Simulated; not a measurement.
# Fe2CuO6Mg, PBEsol: a self-consistent calculation at fixed positions

Program: an electronic-structure code (development build), plane waves with its own PAW datasets. The cell is a known structure type with other elements put in, then strained and with its atoms displaced. It was generated, and needn't be a real material.

## Input

Lengths are in Å, energies in eV and positions fractional. Keys for the starting density, mixing and convergence are left out.

```yaml
crystal:
  lattice:
    - [0.002946, 3.52376, 3.542307]
    - [3.567905, 0.036184, 3.50907]
    - [3.536906, 3.459523, 0.067184]
  atoms:
    - { symbol: Fe, position: [0.245877, 0.24444, 0.229643], spin: 4.0 }
    - { symbol: Fe, position: [0.752827, 0.766587, 0.744351], spin: 4.0 }
    - { symbol: Cu, position: [0.987525, 0.992963, 0.019619], spin: 1.0 }
    - { symbol: O, position: [0.757669, 0.250232, 0.231757] }
    - { symbol: O, position: [0.247717, 0.737225, 0.247898] }
    - { symbol: O, position: [0.23575, 0.751962, 0.744325] }
    - { symbol: O, position: [0.754483, 0.269774, 0.759693] }
    - { symbol: O, position: [0.224963, 0.259224, 0.744252] }
    - { symbol: O, position: [0.751873, 0.761244, 0.231177] }
    - { symbol: Mg, position: [0.479529, 0.516828, 0.513754] }
kpoints:
  mp_grid: { grid: [5, 5, 5], shift: [0.0, 0.0, 0.5] }
magnetization:
  spin_polarized: true
  magnetic_field: -374.4
scf:
  occupations: { method: fermi_dirac }
hamiltonian:
  pseudopotentials: { kind: paw }
  xc: pbesol
basis:
  ecutwfc: 420
```

## Result

- Free energy: -20750.2576 eV per cell, -2075.0258 eV per atom (its zero depends on the PAW datasets)
- Energy extrapolated to zero smearing: -20750.1702 eV per cell
- Valence electrons: 97
- k-points at the start of the run: 63
- Spin: collinear
- Total spin moment of the cell: about -9.5 μB

Electrons near each atom are the smooth valence density's integral over a sphere (radii in Å: Fe 1.40, Cu 1.40, O 0.95, Mg 1.40). The spheres may overlap, only waves up to 11 Å⁻¹ are summed, and the values aren't ionic charges. The spin moments are the program's own, from other spheres that don't overlap.

| Atom | Electrons | Spin moment, μB |
|---|---|---|
| Fe 1 | 14.77 | -3.75 |
| Fe 2 | 14.78 | -3.74 |
| Cu 3 | 22.75 | -0.07 |
| O 4 | 5.74 | -0.23 |
| O 5 | 5.77 | -0.22 |
| O 6 | 5.74 | -0.23 |
| O 7 | 5.72 | -0.25 |
| O 8 | 5.70 | -0.26 |
| O 9 | 5.81 | -0.21 |
| Mg 10 | 12.75 | 0.00 |

Long-wave Fourier components of the smooth valence density, as its integral over the cell times exp(-iG·r), in electrons:

| h k l | d, Å | Re | Im |
|---|---|---|---|
| 1 1 1 | 4.088 | 6.23 | 0.28 |
| 1 0 0 | 4.084 | 10.2 | 0.24 |
| 0 1 0 | 4.031 | 8.71 | 1.54 |
| 0 0 1 | 3.984 | 10.1 | -1.07 |
| 0 1 1 | 3.551 | 8.25 | -4.82 |
| 1 1 0 | 3.491 | 8.24 | 2.55 |
| 1 0 1 | 3.472 | 8.25 | 0.24 |
| 1 2 1 | 2.502 | 31.0 | -1.59 |
| 2 1 1 | 2.498 | 31.7 | 2.60 |
| 1 -1 0 | 2.493 | 31.5 | 3.46 |
| 1 0 -1 | 2.477 | 31.3 | 3.02 |
| 1 1 2 | 2.473 | 31.1 | 0.56 |
| 0 1 -1 | 2.427 | 31.0 | 0.18 |
| 1 2 2 | 2.140 | 12.3 | 0.84 |

This state isn't known to be the ground state.
